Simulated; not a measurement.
# O6Ge2Mn2, LDA +U: a self-consistent calculation at fixed positions

Program: an electronic-structure code (development build), plane waves with its own PAW datasets. The cell is a known structure type with other elements put in, at an estimated volume. It was generated, and needn't be a real material.

## Input

Lengths are in Å, energies in eV and positions fractional. Keys for the starting density, mixing and convergence are left out.

```yaml
crystal:
  lattice:
    - [4.79011987, 0.0, 0.0]
    - [0.0, 8.48250423, 0.0]
    - [0.0, 0.0, 2.9239687]
  symmetry: { detect: false, time_reversal: true }
  atoms:
    - { symbol: O, position: [0.807, 0.153, 0.5] }
    - { symbol: O, position: [0.193, 0.653, 0.5] }
    - { symbol: O, position: [0.302, 0.0, 0.0] }
    - { symbol: O, position: [0.698, 0.5, 0.0] }
    - { symbol: Ge, position: [0.08, 0.0, 0.5] }
    - { symbol: Ge, position: [0.92, 0.5, 0.5] }
    - { symbol: Mn, position: [0.5, 0.25, 0.0], spin: 4.5 }
    - { symbol: Mn, position: [0.5, 0.75, 0.0], spin: 4.5 }
    - { symbol: O, position: [0.807, 0.847, 0.5] }
    - { symbol: O, position: [0.193, 0.347, 0.5] }
kpoints:
  mp_grid: { grid: [4, 2, 6], shift: [0.0, 0.0, 0.0] }
magnetization:
  spin_polarized: true
scf:
  occupations: { method: fermi_dirac }
  lower_state_search: standard
hamiltonian:
  pseudopotentials: { kind: paw }
  xc: lda
  hubbard:
    projectors: all-electron-atomic
    sites: [{ species: Mn, l: d, u_eff: 4.03 }]
basis:
  ecutwfc: 420
```

## Result

- Free energy: -19438.1362 eV per cell, -1943.8136 eV per atom (its zero depends on the PAW datasets)
- Energy extrapolated to zero smearing: -19438.1128 eV per cell
- Valence electrons: 94
- k-points at the start of the run: 28
- Spin: collinear
- Total spin moment of the cell: about 0.0 μB

Electrons near each atom are the smooth valence density's integral over a sphere (radii in Å: O 0.95, Ge 1.40, Mn 1.40). The spheres may overlap, only waves up to 11 Å⁻¹ are summed, and the values aren't ionic charges. The spin moments are the program's own, from other spheres that don't overlap.

| Atom | Electrons | Spin moment, μB |
|---|---|---|
| O 1 | 5.61 | 0.03 |
| O 2 | 5.61 | -0.03 |
| O 3 | 5.74 | 0.00 |
| O 4 | 5.74 | 0.00 |
| Ge 5 | 14.26 | 0.00 |
| Ge 6 | 14.26 | 0.00 |
| Mn 7 | 13.96 | 4.22 |
| Mn 8 | 13.96 | -4.22 |
| O 9 | 5.61 | -0.03 |
| O 10 | 5.61 | 0.03 |

Long-wave Fourier components of the smooth valence density, as its integral over the cell times exp(-iG·r), in electrons:

| h k l | d, Å | Re | Im |
|---|---|---|---|
| 1 0 0 | 4.790 | -0.56 | 0.00 |
| 0 2 0 | 4.241 | 1.08 | 0.00 |
| 1 1 0 | 4.171 | 0.00 | -8.84 |
| 1 -1 0 | 4.171 | 0.00 | -8.84 |
| 1 2 0 | 3.175 | 32.9 | 0.00 |
| 1 -2 0 | 3.175 | 32.9 | 0.00 |
| 0 0 1 | 2.924 | -7.22 | 0.00 |
| 1 0 1 | 2.496 | -41.2 | 0.00 |
| 1 0 -1 | 2.496 | -41.2 | 0.00 |
| 1 3 0 | 2.435 | 0.00 | -29.0 |
| 1 -3 0 | 2.435 | 0.00 | -29.0 |
| 0 2 1 | 2.407 | -22.0 | 0.00 |
| 0 2 -1 | 2.407 | -22.0 | 0.00 |
| 2 0 0 | 2.395 | 9.50 | 0.00 |

This state isn't known to be the ground state.
